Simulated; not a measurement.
# Lu3TbSi4O14, r2SCAN: a self-consistent calculation at fixed positions

Program: an electronic-structure code (development build), plane waves with its own PAW datasets. The cell is a crystal's, with a point defect. It was generated, and needn't be a real material.

## Input

Lengths are in Å, energies in eV and positions fractional. Keys for the starting density, mixing and convergence are left out.

```yaml
crystal:
  lattice:
    - [3.317022, 4.365994, -0.026203]
    - [3.330725, -4.376482, 0.052829]
    - [1.888093, 0.079414, -8.998798]
  atoms:
    - { symbol: Lu, position: [0.290029, 0.677888, 0.004874] }
    - { symbol: Lu, position: [0.303777, 0.680472, 0.49975] }
    - { symbol: Tb, position: [0.69625, 0.303431, 0.005746], spin: 6.0 }
    - { symbol: Lu, position: [0.669676, 0.284933, 0.496624] }
    - { symbol: Si, position: [0.233055, 0.227764, 0.293676] }
    - { symbol: Si, position: [0.218071, 0.222128, 0.793684] }
    - { symbol: Si, position: [0.768752, 0.769605, 0.208587] }
    - { symbol: Si, position: [0.766825, 0.781685, 0.705931] }
    - { symbol: O, position: [0.985879, 0.002217, 0.242579] }
    - { symbol: O, position: [0.997446, 0.999237, 0.747709] }
    - { symbol: O, position: [0.383107, 0.390641, 0.137501] }
    - { symbol: O, position: [0.381381, 0.385096, 0.638078] }
    - { symbol: O, position: [0.638649, 0.625811, 0.353121] }
    - { symbol: O, position: [0.627122, 0.613484, 0.864868] }
    - { symbol: O, position: [0.396056, 0.096965, 0.392153] }
    - { symbol: O, position: [0.408102, 0.096997, 0.875751] }
    - { symbol: O, position: [0.915059, 0.601704, 0.112464] }
    - { symbol: O, position: [0.91709, 0.615635, 0.602849] }
    - { symbol: O, position: [0.608842, 0.927419, 0.116734] }
    - { symbol: O, position: [0.614317, 0.918906, 0.612618] }
    - { symbol: O, position: [0.086026, 0.388763, 0.396983] }
    - { symbol: O, position: [0.100394, 0.390219, 0.889607] }
kpoints:
  mp_grid: { grid: [4, 4, 2], shift: [0.0, 0.5, 0.5] }
magnetization:
  spin_polarized: true
scf:
  occupations: { method: cold, width: 0.1909 }
hamiltonian:
  pseudopotentials: { kind: paw }
  xc: r2scan
basis:
  ecutwfc: 500
```

## Result

- Free energy: -64741.7760 eV per cell, -2942.8080 eV per atom (its zero depends on the PAW datasets)
- Energy extrapolated to zero smearing: -64741.7760 eV per cell
- Valence electrons: 194
- k-points at the start of the run: 16
- Spin: collinear
- Total spin moment of the cell: about 6.0 μB

Electrons near each atom are the smooth valence density's integral over a sphere (radii in Å: Lu 1.40, Tb 1.40, Si 1.40, O 0.95). The spheres may overlap, only waves up to 11 Å⁻¹ are summed, and the values aren't ionic charges. The spin moments are the program's own, from other spheres that don't overlap.

| Atom | Electrons | Spin moment, μB |
|---|---|---|
| Lu 1 | 23.21 | 0.00 |
| Lu 2 | 23.19 | 0.00 |
| Tb 3 | 17.14 | 5.82 |
| Lu 4 | 23.31 | 0.00 |
| Si 5 | 7.06 | 0.00 |
| Si 6 | 7.84 | 0.00 |
| Si 7 | 8.32 | 0.00 |
| Si 8 | 7.58 | 0.00 |
| O 9 | 5.99 | 0.00 |
| O 10 | 6.04 | 0.00 |
| O 11 | 6.00 | 0.00 |
| O 12 | 5.99 | 0.00 |
| O 13 | 6.08 | 0.00 |
| O 14 | 5.95 | 0.01 |
| O 15 | 5.98 | 0.00 |
| O 16 | 5.90 | 0.00 |
| O 17 | 5.98 | 0.00 |
| O 18 | 5.89 | 0.00 |
| O 19 | 5.93 | 0.00 |
| O 20 | 5.99 | 0.00 |
| O 21 | 5.93 | 0.00 |
| O 22 | 6.01 | 0.00 |

Long-wave Fourier components of the smooth valence density, as its integral over the cell times exp(-iG·r), in electrons:

| h k l | d, Å | Re | Im |
|---|---|---|---|
| 0 0 1 | 9.005 | -6.41 | -1.83 |
| 0 1 0 | 5.239 | -30.5 | 2.19 |
| 1 0 0 | 5.205 | -30.0 | -5.91 |
| 1 0 1 | 4.885 | 7.83 | -4.47 |
| 0 1 1 | 4.859 | -0.94 | 7.06 |
| 0 0 2 | 4.503 | 62.1 | -2.14 |
| 1 -1 0 | 4.371 | -31.1 | 5.24 |
| 0 1 -1 | 4.257 | -1.47 | 4.65 |
| 1 0 -1 | 4.204 | 4.37 | -4.71 |
| 1 -1 1 | 3.960 | 3.24 | 5.33 |
| 1 -1 -1 | 3.904 | 3.04 | 2.52 |
| 1 0 2 | 3.738 | -20.3 | -8.82 |
| 0 1 2 | 3.703 | -21.0 | 2.60 |
| 1 1 1 | 3.280 | -4.30 | -4.41 |

This state isn't known to be the ground state. An open f shell has many self-consistent states, and a run often ends in a higher one.
